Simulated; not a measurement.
# Co2Re2S2, HSE06: a self-consistent calculation at fixed positions

Program: an electronic-structure code (development build), plane waves with its own PAW datasets. The cell is a known structure type with other elements put in, at an estimated volume. It was generated, and needn't be a real material.

## Input

Lengths are in Å, energies in eV and positions fractional. Keys for the starting density, mixing and convergence are left out.

```yaml
crystal:
  lattice:
    - [4.486706, 0.0, 0.0]
    - [0.0, 5.388098, 0.0]
    - [0.0, 0.0, 3.321985]
  atoms:
    - { symbol: Co, position: [0.2806, 0.0, 0.0], spin: 2.1 }
    - { symbol: Co, position: [0.7194, 0.5, 0.5], spin: 2.1 }
    - { symbol: Re, position: [0.0412, 0.374, 0.0], spin: 1.4 }
    - { symbol: Re, position: [0.9588, 0.874, 0.5], spin: 1.4 }
    - { symbol: S, position: [0.454, 0.6337, 0.0] }
    - { symbol: S, position: [0.546, 0.1337, 0.5] }
  symmetry: { detect: false, time_reversal: true }
kpoints:
  mp_grid: { grid: [4, 4, 5], shift: [0, 0, 0] }
magnetization:
  spin_polarized: true
scf:
  occupations: { method: fermi_dirac }
hamiltonian:
  pseudopotentials: { kind: paw }
  xc: hse06
total_charge: 1
basis:
  ecutwfc: 420
```

## Result

- Free energy: -33804.8545 eV per cell, -5634.1424 eV per atom (its zero depends on the PAW datasets)
- Valence electrons: 75
- Spin: collinear
- Total spin moment of the cell: about 3.0 μB

Electrons near each atom are the smooth valence density's integral over a sphere (radii in Å: Co 1.39, Re 1.40, S 1.32). The spheres may overlap, only waves up to 11 Å⁻¹ are summed, and the values aren't ionic charges. The spin moments are the program's own, from other spheres that don't overlap.

| Atom | Electrons | Spin moment, μB |
|---|---|---|
| Co 1 | 18.07 | 0.41 |
| Co 2 | 18.07 | 0.41 |
| Re 3 | 13.61 | 0.80 |
| Re 4 | 13.61 | 0.80 |
| S 5 | 5.77 | -0.01 |
| S 6 | 5.77 | -0.01 |

Long-wave Fourier components of the smooth valence density, as its integral over the cell times exp(-iG·r), in electrons:

| h k l | d, Å | Re | Im |
|---|---|---|---|
| 1 0 0 | 4.487 | 8.19 | 0.00 |
| 1 1 0 | 3.448 | -2.09 | -22.0 |
| 1 -1 0 | 3.448 | 2.09 | -22.0 |
| 0 1 1 | 2.828 | 10.7 | -7.45 |
| 0 1 -1 | 2.828 | 10.7 | -7.45 |
| 0 2 0 | 2.694 | 23.4 | 10.2 |
| 1 0 1 | 2.670 | 0.00 | -28.2 |
| 1 0 -1 | 2.670 | 0.00 | -28.2 |
| 1 1 1 | 2.392 | -10.5 | -10.6 |
| 1 1 -1 | 2.392 | -10.5 | -10.6 |
| 1 -1 1 | 2.392 | -10.5 | 10.6 |
| 1 -1 -1 | 2.392 | -10.5 | 10.6 |
| 1 2 0 | 2.310 | -3.80 | 13.9 |
| 1 -2 0 | 2.310 | -3.80 | -13.9 |

This state isn't known to be the ground state. A hybrid can settle in a wrong state on a partly filled d or f shell, so these values are doubtful.
